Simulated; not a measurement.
# Re5Sb4, PBE: a self-consistent calculation at fixed positions

Program: an electronic-structure code (development build), plane waves with its own PAW datasets. The cell is a known structure type with other elements put in, then strained and with its atoms displaced. It was generated, and needn't be a real material.

## Input

Lengths are in Å, energies in eV and positions fractional. Keys for the starting density, mixing and convergence are left out.

```yaml
crystal:
  lattice:
    - [0.001971, -0.002032, 3.442005]
    - [4.977345, -4.978461, 1.726786]
    - [4.975873, 4.97896, -1.721091]
  atoms:
    - { symbol: Re, position: [0.993823, 0.994849, 0.013189] }
    - { symbol: Re, position: [0.293452, 0.060151, 0.686914] }
    - { symbol: Re, position: [0.389143, 0.311119, 0.063612] }
    - { symbol: Re, position: [0.700267, 0.947143, 0.330448] }
    - { symbol: Re, position: [0.643101, 0.696743, 0.961519] }
    - { symbol: Sb, position: [0.084928, 0.248714, 0.363463] }
    - { symbol: Sb, position: [0.34891, 0.662504, 0.244926] }
    - { symbol: Sb, position: [0.943007, 0.750976, 0.658492] }
    - { symbol: Sb, position: [0.688334, 0.34629, 0.744446] }
kpoints:
  mp_grid: { grid: [6, 3, 3], shift: [0.5, 0.0, 0.0] }
magnetization:
  spin_polarized: false
scf:
  occupations: { method: fermi_dirac }
  lower_state_search: "off"
hamiltonian:
  pseudopotentials: { kind: paw }
  xc: pbe
basis:
  ecutwfc: 420
```

## Result

- Free energy: -80272.6103 eV per cell, -8919.1789 eV per atom (its zero depends on the PAW datasets)
- Energy extrapolated to zero smearing: -80272.4493 eV per cell
- Valence electrons: 135
- k-points at the start of the run: 27
- Spin: not polarised

Electrons near each atom are the smooth valence density's integral over a sphere (radii in Å: Re 1.40, Sb 1.40). The spheres may overlap, only waves up to 11 Å⁻¹ are summed, and the values aren't ionic charges.

| Atom | Electrons |
|---|---|
| Re 1 | 13.62 |
| Re 2 | 13.72 |
| Re 3 | 13.58 |
| Re 4 | 13.74 |
| Re 5 | 13.75 |
| Sb 6 | 13.38 |
| Sb 7 | 13.47 |
| Sb 8 | 13.33 |
| Sb 9 | 13.31 |

Long-wave Fourier components of the smooth valence density, as its integral over the cell times exp(-iG·r), in electrons:

| h k l | d, Å | Re | Im |
|---|---|---|---|
| 0 0 1 | 7.039 | 10.8 | -1.36 |
| 0 1 0 | 7.038 | 14.5 | 0.49 |
| 0 1 -1 | 4.978 | -7.31 | 3.34 |
| 0 1 1 | 4.977 | -4.40 | 2.56 |
| 0 0 2 | 3.520 | -12.7 | -3.28 |
| 0 2 0 | 3.519 | -18.5 | 1.06 |
| 1 1 -1 | 3.254 | 5.46 | 1.45 |
| 1 1 0 | 3.254 | 1.17 | -0.39 |
| 1 0 0 | 3.252 | -0.82 | 1.08 |
| 1 0 -1 | 3.252 | 0.49 | -2.13 |
| 0 1 -2 | 3.148 | 0.47 | -1.50 |
| 0 2 -1 | 3.148 | 4.75 | -0.03 |
| 0 1 2 | 3.148 | 7.10 | 1.47 |
| 0 2 1 | 3.147 | -1.68 | 0.17 |

This state isn't known to be the ground state.
